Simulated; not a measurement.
# W2Cl6, PBE: a self-consistent calculation at fixed positions

Program: an electronic-structure code (development build), plane waves with its own PAW datasets. The cell is a known structure type with other elements put in, at an estimated volume. It was generated, and needn't be a real material.

## Input

Lengths are in Å, energies in eV and positions fractional. Keys for the starting density, mixing and convergence are left out.

```yaml
crystal:
  lattice:
    - [3.081203, 4.928813, 0.0]
    - [3.081203, -4.928813, 0.0]
    - [4.178804, 0.0, -6.057529]
  atoms:
    - { symbol: W, position: [0.1417, 0.8583, 0.0] }
    - { symbol: W, position: [0.8583, 0.1417, 0.0] }
    - { symbol: Cl, position: [0.672, 0.332, 0.777] }
    - { symbol: Cl, position: [0.668, 0.328, 0.223] }
    - { symbol: Cl, position: [0.328, 0.668, 0.223] }
    - { symbol: Cl, position: [0.332, 0.672, 0.777] }
    - { symbol: Cl, position: [0.008, 0.008, 0.726] }
    - { symbol: Cl, position: [0.992, 0.992, 0.274] }
kpoints:
  mp_grid: { grid: [4, 4, 3], shift: [0.0, 0.0, 0.5] }
magnetization:
  spin_polarized: false
scf:
  occupations: { method: fermi_dirac }
  lower_state_search: "off"
hamiltonian:
  pseudopotentials: { kind: paw }
  xc: pbe
basis:
  ecutwfc: 420
```

## Result

- Free energy: -27251.6714 eV per cell, -3406.4589 eV per atom (its zero depends on the PAW datasets)
- Energy extrapolated to zero smearing: -27251.6013 eV per cell
- Valence electrons: 70
- k-points at the start of the run: 17
- Spin: not polarised

Electrons near each atom are the smooth valence density's integral over a sphere (radii in Å: W 1.40, Cl 1.28). The spheres may overlap, only waves up to 11 Å⁻¹ are summed, and the values aren't ionic charges.

| Atom | Electrons |
|---|---|
| W 1 | 12.28 |
| W 2 | 12.28 |
| Cl 3 | 6.24 |
| Cl 4 | 6.24 |
| Cl 5 | 6.24 |
| Cl 6 | 6.24 |
| Cl 7 | 6.27 |
| Cl 8 | 6.27 |

Long-wave Fourier components of the smooth valence density, as the integral over the cell of the density times exp(-iG·r), in electrons:

| h k l | d, Å | Re | Im |
|---|---|---|---|
| 0 0 1 | 6.058 | 25.4 | 0.00 |
| 0 1 1 | 5.035 | 10.6 | 0.00 |
| 1 0 1 | 5.035 | 10.6 | 0.00 |
| 1 -1 0 | 4.929 | -5.11 | 0.00 |
| 0 1 0 | 4.510 | 13.1 | 0.00 |
| 1 0 0 | 4.510 | 13.1 | 0.00 |
| 1 -1 1 | 3.823 | -6.53 | 0.00 |
| 1 -1 -1 | 3.823 | -6.53 | 0.00 |
| 0 1 2 | 3.445 | 9.93 | 0.00 |
| 1 0 2 | 3.445 | 9.93 | 0.00 |
| 1 1 1 | 3.032 | 17.2 | 0.00 |
| 0 0 2 | 3.029 | -5.19 | 0.00 |
| 0 1 -1 | 2.970 | 6.71 | 0.00 |
| 1 0 -1 | 2.970 | 6.71 | 0.00 |

This state isn't known to be the ground state.
